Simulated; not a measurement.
# CoSn11O24, r2SCAN: a self-consistent calculation at fixed positions

Program: an electronic-structure code (development build), plane waves with its own PAW datasets. The cell is a crystal's, with a point defect. It was generated, and needn't be a real material.

## Input

Lengths are in Å, energies in eV and positions fractional. Keys for the starting density, mixing and convergence are left out.

```yaml
crystal:
  lattice:
    - [4.7541293, 4.7541293, 0.0]
    - [-4.7541293, 4.7541293, 0.0]
    - [0.0, 0.0, 9.41317601]
  atoms:
    - { symbol: Co, position: [0.0, 0.0, 0.0], spin: 5.0 }
    - { symbol: Sn, position: [0.0, 0.0, 0.333333333] }
    - { symbol: Sn, position: [0.0, 0.0, 0.666666667] }
    - { symbol: Sn, position: [0.5, 0.5, 0.0] }
    - { symbol: Sn, position: [0.5, 0.5, 0.333333333] }
    - { symbol: Sn, position: [0.5, 0.5, 0.666666667] }
    - { symbol: Sn, position: [0.5, 0.0, 0.166666667] }
    - { symbol: Sn, position: [0.5, 0.0, 0.5] }
    - { symbol: Sn, position: [0.5, 0.0, 0.833333333] }
    - { symbol: Sn, position: [0.0, 0.5, 0.166666667] }
    - { symbol: Sn, position: [0.0, 0.5, 0.5] }
    - { symbol: Sn, position: [0.0, 0.5, 0.833333333] }
    - { symbol: O, position: [0.304, 0.0, 0.0] }
    - { symbol: O, position: [0.304, 0.0, 0.333333333] }
    - { symbol: O, position: [0.304, 0.0, 0.666666667] }
    - { symbol: O, position: [0.804, 0.5, 0.0] }
    - { symbol: O, position: [0.804, 0.5, 0.333333333] }
    - { symbol: O, position: [0.804, 0.5, 0.666666667] }
    - { symbol: O, position: [0.696, 0.0, 0.0] }
    - { symbol: O, position: [0.696, 0.0, 0.333333333] }
    - { symbol: O, position: [0.696, 0.0, 0.666666667] }
    - { symbol: O, position: [0.196, 0.5, 0.0] }
    - { symbol: O, position: [0.196, 0.5, 0.333333333] }
    - { symbol: O, position: [0.196, 0.5, 0.666666667] }
    - { symbol: O, position: [0.5, 0.696, 0.166666667] }
    - { symbol: O, position: [0.5, 0.696, 0.5] }
    - { symbol: O, position: [0.5, 0.696, 0.833333333] }
    - { symbol: O, position: [0.0, 0.196, 0.166666667] }
    - { symbol: O, position: [0.0, 0.196, 0.5] }
    - { symbol: O, position: [0.0, 0.196, 0.833333333] }
    - { symbol: O, position: [0.5, 0.304, 0.166666667] }
    - { symbol: O, position: [0.5, 0.304, 0.5] }
    - { symbol: O, position: [0.5, 0.304, 0.833333333] }
    - { symbol: O, position: [0.0, 0.804, 0.166666667] }
    - { symbol: O, position: [0.0, 0.804, 0.5] }
    - { symbol: O, position: [0.0, 0.804, 0.833333333] }
kpoints:
  mp_grid: { grid: [3, 3, 2], shift: [0.5, 0.5, 0.5] }
magnetization:
  spin_polarized: true
scf:
  occupations: { method: gaussian, width: 0.0767 }
hamiltonian:
  pseudopotentials: { kind: paw }
  xc: r2scan
basis:
  ecutwfc: 500
```

## Result

- Free energy: -85203.0495 eV per cell, -2366.7514 eV per atom (its zero depends on the PAW datasets)
- Energy extrapolated to zero smearing: -85203.0495 eV per cell
- Valence electrons: 315
- k-points at the start of the run: 4
- Spin: collinear

Electrons near each atom are the smooth valence density's integral over a sphere (radii in Å: Co 1.39, Sn 1.40, O 0.95). The spheres may overlap, only waves up to 11 Å⁻¹ are summed, and the values aren't ionic charges. The spin moments are the program's own, from other spheres that don't overlap.

| Atom | Electrons | Spin moment, μB |
|---|---|---|
| Co 1 | 16.56 | 1.08 |
| Sn 2 | 12.73 | 0.00 |
| Sn 3 | 12.73 | 0.00 |
| Sn 4 | 12.74 | 0.00 |
| Sn 5 | 12.74 | 0.00 |
| Sn 6 | 12.74 | 0.00 |
| Sn 7 | 12.75 | 0.00 |
| Sn 8 | 12.75 | 0.00 |
| Sn 9 | 12.75 | 0.00 |
| Sn 10 | 12.74 | 0.00 |
| Sn 11 | 12.75 | 0.00 |
| Sn 12 | 12.74 | 0.00 |
| O 13 | 5.72 | -0.01 |
| O 14 | 5.83 | 0.00 |
| O 15 | 5.83 | 0.00 |
| O 16 | 5.83 | 0.00 |
| O 17 | 5.83 | -0.01 |
| O 18 | 5.83 | -0.01 |
| O 19 | 5.72 | -0.01 |
| O 20 | 5.83 | 0.00 |
| O 21 | 5.83 | 0.00 |
| O 22 | 5.83 | 0.00 |
| O 23 | 5.83 | -0.01 |
| O 24 | 5.83 | -0.01 |
| O 25 | 5.83 | 0.00 |
| O 26 | 5.83 | 0.00 |
| O 27 | 5.83 | 0.00 |
| O 28 | 5.73 | -0.03 |
| O 29 | 5.83 | 0.00 |
| O 30 | 5.73 | -0.03 |
| O 31 | 5.83 | 0.00 |
| O 32 | 5.83 | 0.00 |
| O 33 | 5.83 | 0.00 |
| O 34 | 5.73 | -0.03 |
| O 35 | 5.83 | 0.00 |
| O 36 | 5.73 | -0.03 |

Long-wave Fourier components of the smooth valence density, as its integral over the cell times exp(-iG·r), in electrons:

| h k l | d, Å | Re | Im |
|---|---|---|---|
| 0 0 1 | 9.413 | 3.34 | 0.00 |
| 0 1 0 | 6.723 | 3.55 | 0.00 |
| 1 0 0 | 6.723 | 3.55 | 0.00 |
| 0 1 1 | 5.471 | 3.67 | 0.00 |
| 0 1 -1 | 5.471 | 3.67 | 0.00 |
| 1 0 1 | 5.471 | 3.78 | 0.00 |
| 1 0 -1 | 5.471 | 3.78 | 0.00 |
| 1 1 0 | 4.754 | 3.90 | 0.00 |
| 1 -1 0 | 4.754 | 3.90 | 0.00 |
| 0 0 2 | 4.707 | 3.93 | 0.00 |
| 1 1 1 | 4.244 | 4.01 | 0.00 |
| 1 1 -1 | 4.244 | 4.01 | 0.00 |
| 1 -1 1 | 4.244 | 4.01 | 0.00 |
| 1 -1 -1 | 4.244 | 4.01 | 0.00 |

This state isn't known to be the ground state.
